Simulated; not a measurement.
# Sc2, PBE: a self-consistent calculation at fixed positions

Program: an electronic-structure code (development build), plane waves with its own PAW datasets. The cell is a known structure type with other elements put in, then strained and with its atoms displaced. It was generated, and needn't be a real material.

## Input

Lengths are in Å, energies in eV and positions fractional. Keys for the starting density, mixing and convergence are left out.

```yaml
crystal:
  lattice:
    - [1.56551, 2.690624, -0.064046]
    - [-1.576119, 2.696749, -0.032303]
    - [-0.050162, -0.087904, 4.878314]
  atoms:
    - { symbol: Sc, position: [0.341882, 0.339117, 0.254047] }
    - { symbol: Sc, position: [0.659511, 0.677594, 0.761474] }
kpoints:
  mp_grid: { grid: [7, 7, 4], shift: [0.5, 0.0, 0.5] }
magnetization:
  spin_polarized: false
scf:
  occupations: { method: gaussian, width: 0.0162 }
  lower_state_search: "off"
hamiltonian:
  pseudopotentials: { kind: paw }
  xc: pbe
basis:
  ecutwfc: 420
```

## Result

- Free energy: -4271.3098 eV per cell, -2135.6549 eV per atom (its zero depends on the PAW datasets)
- Energy extrapolated to zero smearing: -4271.3097 eV per cell
- Valence electrons: 22
- k-points at the start of the run: 98
- Spin: not polarised

Electrons near each atom are the smooth valence density's integral over a sphere (radii in Å: Sc 1.40). The spheres may overlap, only waves up to 11 Å⁻¹ are summed, and the values aren't ionic charges.

| Atom | Electrons |
|---|---|
| Sc 1 | 9.70 |
| Sc 2 | 9.70 |

Long-wave Fourier components of the smooth valence density, as its integral over the cell times exp(-iG·r), in electrons:

| h k l | d, Å | Re | Im |
|---|---|---|---|
| 0 0 1 | 4.875 | 0.41 | -0.02 |
| 0 1 0 | 2.719 | -5.59 | 0.29 |
| 1 0 0 | 2.708 | -6.23 | 0.03 |
| 1 1 0 | 2.692 | -5.38 | 0.31 |
| 0 0 2 | 2.438 | -10.3 | 1.01 |
| 1 0 -1 | 2.404 | 8.42 | 0.37 |
| 1 1 -1 | 2.393 | -9.06 | 0.07 |
| 0 1 -1 | 2.375 | 8.68 | -0.03 |
| 0 1 1 | 2.374 | -8.86 | 0.90 |
| 1 0 1 | 2.332 | -8.41 | 0.45 |
| 1 1 1 | 2.322 | 8.52 | -0.90 |
| 1 0 -2 | 1.845 | 4.28 | 0.40 |
| 1 1 -2 | 1.840 | 3.19 | 0.13 |
| 0 1 -2 | 1.815 | 3.79 | 0.17 |

This state isn't known to be the ground state.
